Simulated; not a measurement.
# NGeLa3, r2SCAN: a self-consistent calculation at fixed positions

Program: an electronic-structure code (development build), plane waves with its own PAW datasets. The cell is a known structure type with other elements put in, then strained and with its atoms displaced. It was generated, and needn't be a real material.

## Input

Lengths are in Å, energies in eV and positions fractional. Keys for the starting density, mixing and convergence are left out.

```yaml
crystal:
  lattice:
    - [4.792363, 0.059293, 0.111939]
    - [0.059293, 5.027451, -0.139119]
    - [0.111939, -0.139119, 5.115146]
  atoms:
    - { symbol: "N", position: [0.494208, 0.505332, 0.514969] }
    - { symbol: Ge, position: [0.977763, 0.963005, 0.991537] }
    - { symbol: La, position: [0.980163, 0.514738, 0.499802] }
    - { symbol: La, position: [0.488787, 0.012096, 0.524462] }
    - { symbol: La, position: [0.510005, 0.497249, 0.002569] }
kpoints:
  mp_grid: { grid: [4, 4, 4], shift: [0.0, 0.0, 0.0] }
magnetization:
  spin_polarized: false
scf:
  occupations: { method: cold, width: 0.0269 }
  lower_state_search: "off"
hamiltonian:
  pseudopotentials: { kind: paw }
  xc: r2scan
basis:
  ecutwfc: 500
```

## Result

- Free energy: -23486.5482 eV per cell, -4697.3096 eV per atom (its zero depends on the PAW datasets)
- Energy extrapolated to zero smearing: -23486.5482 eV per cell
- Valence electrons: 52
- k-points at the start of the run: 36
- Spin: not polarised

Electrons near each atom are the smooth valence density's integral over a sphere (radii in Å: N 1.02, Ge 1.40, La 1.40). The spheres may overlap, only waves up to 11 Å⁻¹ are summed, and the values aren't ionic charges.

| Atom | Electrons |
|---|---|
| N 1 | 4.95 |
| Ge 2 | 12.82 |
| La 3 | 8.40 |
| La 4 | 8.31 |
| La 5 | 8.30 |

Long-wave Fourier components of the smooth valence density, as its integral over the cell times exp(-iG·r), in electrons:

| h k l | d, Å | Re | Im |
|---|---|---|---|
| 0 0 1 | 5.105 | 0.33 | 2.11 |
| 0 1 0 | 5.021 | -0.01 | 2.98 |
| 1 0 0 | 4.788 | 0.34 | 2.37 |
| 0 1 -1 | 3.684 | 9.38 | 1.09 |
| 1 0 1 | 3.576 | 9.34 | 1.13 |
| 1 1 0 | 3.511 | 8.74 | 3.50 |
| 0 1 1 | 3.484 | 9.18 | 3.14 |
| 1 -1 0 | 3.421 | 9.55 | -2.86 |
| 1 0 -1 | 3.414 | 9.30 | 2.11 |
| 1 -1 1 | 2.940 | 17.5 | 0.16 |
| 1 1 -1 | 2.900 | 16.8 | 3.18 |
| 1 1 1 | 2.886 | 16.3 | 3.52 |
| 1 -1 -1 | 2.753 | 15.8 | -0.33 |
| 0 0 2 | 2.553 | 20.2 | -0.61 |

This state isn't known to be the ground state.
